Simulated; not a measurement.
# Pd2Th4, r2SCAN: a self-consistent calculation at fixed positions

Program: an electronic-structure code (development build), plane waves with its own PAW datasets. The cell matches entry 2310191 of the Crystallography Open Database, at 1.008 times its volume per atom.

## Input

Lengths are in Å, energies in eV and positions fractional. Keys for the starting density, mixing and convergence are left out.

```yaml
crystal:
  lattice:
    - [-3.67449179, 3.67449179, 2.97267889]
    - [3.67449179, -3.67449179, 2.97267889]
    - [3.67449179, 3.67449179, -2.97267889]
  atoms:
    - { symbol: Pd, position: [0.25, 0.25, 0.0] }
    - { symbol: Pd, position: [0.75, 0.75, 0.0] }
    - { symbol: Th, position: [0.66, 0.16, 0.82] }
    - { symbol: Th, position: [0.16, 0.34, 0.5] }
    - { symbol: Th, position: [0.34, 0.84, 0.18] }
    - { symbol: Th, position: [0.84, 0.66, 0.5] }
kpoints:
  mp_grid: { grid: [4, 4, 4], shift: [0.0, 0.0, 0.0] }
magnetization:
  spin_polarized: false
scf:
  occupations: { method: fermi_dirac }
  lower_state_search: "off"
hamiltonian:
  pseudopotentials: { kind: paw }
  xc: r2scan
basis:
  ecutwfc: 500
```

## Result

- Free energy: -66952.8781 eV per cell, -11158.8130 eV per atom (its zero depends on the PAW datasets)
- Energy extrapolated to zero smearing: -66952.7668 eV per cell
- Valence electrons: 84
- k-points at the start of the run: 13
- Spin: not polarised

Electrons near each atom are the smooth valence density's integral over a sphere (radii in Å: Pd 1.40, Th 1.40). The spheres may overlap, only waves up to 11 Å⁻¹ are summed, and the values aren't ionic charges.

| Atom | Electrons |
|---|---|
| Pd 1 | 17.41 |
| Pd 2 | 17.41 |
| Th 3 | 8.57 |
| Th 4 | 8.57 |
| Th 5 | 8.57 |
| Th 6 | 8.57 |

Long-wave Fourier components of the smooth valence density, as its integral over the cell times exp(-iG·r), in electrons:

| h k l | d, Å | Re | Im |
|---|---|---|---|
| 0 0 1 | 5.197 | 21.7 | 0.00 |
| 1 -1 0 | 5.197 | 21.7 | 0.00 |
| 1 -1 1 | 3.675 | 17.7 | 0.00 |
| 1 -1 -1 | 3.675 | 17.7 | 0.00 |
| 1 1 -1 | 2.973 | -8.55 | 0.00 |
| 0 1 -2 | 2.876 | -10.4 | 0.00 |
| 1 0 1 | 2.876 | -10.4 | 0.00 |
| 1 0 -2 | 2.876 | 10.4 | 0.00 |
| 1 -2 1 | 2.876 | 10.4 | 0.00 |
| 0 1 1 | 2.876 | 10.4 | 0.00 |
| 1 -2 0 | 2.876 | -10.4 | 0.00 |
| 2 -1 0 | 2.876 | 10.4 | 0.00 |
| 2 -1 -1 | 2.876 | -10.4 | 0.00 |
| 0 0 2 | 2.598 | 22.5 | 0.00 |

This state isn't known to be the ground state.
